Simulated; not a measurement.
# La3Br3Tl3, PBEsol: a self-consistent calculation at fixed positions

Program: an electronic-structure code (development build), plane waves with its own PAW datasets. The cell is a known structure type with other elements put in, at an estimated volume. It was generated, and needn't be a real material.

## Input

Lengths are in Å, energies in eV and positions fractional. Keys for the starting density, mixing and convergence are left out.

```yaml
crystal:
  lattice:
    - [8.213619, 0.0, 0.0]
    - [-4.106809, 7.113206, 0.0]
    - [0.0, 0.0, 5.023417]
  atoms:
    - { symbol: La, position: [0.42374, 0.0, 0.0] }
    - { symbol: La, position: [0.57626, 0.57626, 0.0] }
    - { symbol: La, position: [0.0, 0.42374, 0.0] }
    - { symbol: Br, position: [0.7552, 0.0, 0.5] }
    - { symbol: Br, position: [0.2448, 0.2448, 0.5] }
    - { symbol: Br, position: [0.0, 0.7552, 0.5] }
    - { symbol: Tl, position: [0.0, 0.0, 0.0] }
    - { symbol: Tl, position: [0.6667, 0.3333, 0.5] }
    - { symbol: Tl, position: [0.3333, 0.6667, 0.5] }
kpoints:
  mp_grid: { grid: [3, 3, 4], shift: [0.0, 0.0, 0.5] }
magnetization:
  spin_polarized: false
scf:
  occupations: { method: fermi_dirac, width: 0.0455 }
  lower_state_search: "off"
hamiltonian:
  pseudopotentials: { kind: paw }
  xc: pbesol
basis:
  ecutwfc: 420
```

## Result

- Free energy: -60584.1161 eV per cell, -6731.5685 eV per atom (its zero depends on the PAW datasets)
- Energy extrapolated to zero smearing: -60584.0807 eV per cell
- Valence electrons: 93
- k-points at the start of the run: 8
- Spin: not polarised

Electrons near each atom are the smooth valence density's integral over a sphere (radii in Å: La 1.40, Br 1.40, Tl 1.40). The spheres may overlap, only waves up to 11 Å⁻¹ are summed, and the values aren't ionic charges.

| Atom | Electrons |
|---|---|
| La 1 | 8.10 |
| La 2 | 8.11 |
| La 3 | 8.10 |
| Br 4 | 5.99 |
| Br 5 | 5.99 |
| Br 6 | 5.99 |
| Tl 7 | 11.27 |
| Tl 8 | 11.33 |
| Tl 9 | 11.33 |

Long-wave Fourier components of the smooth valence density, as its integral over the cell times exp(-iG·r), in electrons:

| h k l | d, Å | Re | Im |
|---|---|---|---|
| 1 0 0 | 7.113 | -0.53 | 0.00 |
| 0 1 0 | 7.113 | -0.53 | 0.00 |
| 1 -1 0 | 7.113 | -0.54 | 0.00 |
| 0 0 1 | 5.023 | -3.83 | 0.00 |
| 1 1 0 | 4.107 | 16.1 | -2.00 |
| 2 -1 0 | 4.107 | 16.1 | 2.00 |
| 1 -2 0 | 4.107 | 16.1 | -2.00 |
| 0 1 1 | 4.103 | 8.72 | 0.00 |
| 0 1 -1 | 4.103 | 8.72 | 0.00 |
| 1 0 1 | 4.103 | 8.72 | 0.00 |
| 1 0 -1 | 4.103 | 8.72 | 0.00 |
| 1 -1 1 | 4.103 | 8.74 | 0.00 |
| 1 -1 -1 | 4.103 | 8.74 | 0.00 |
| 2 0 0 | 3.557 | 7.07 | 0.00 |

This state isn't known to be the ground state.
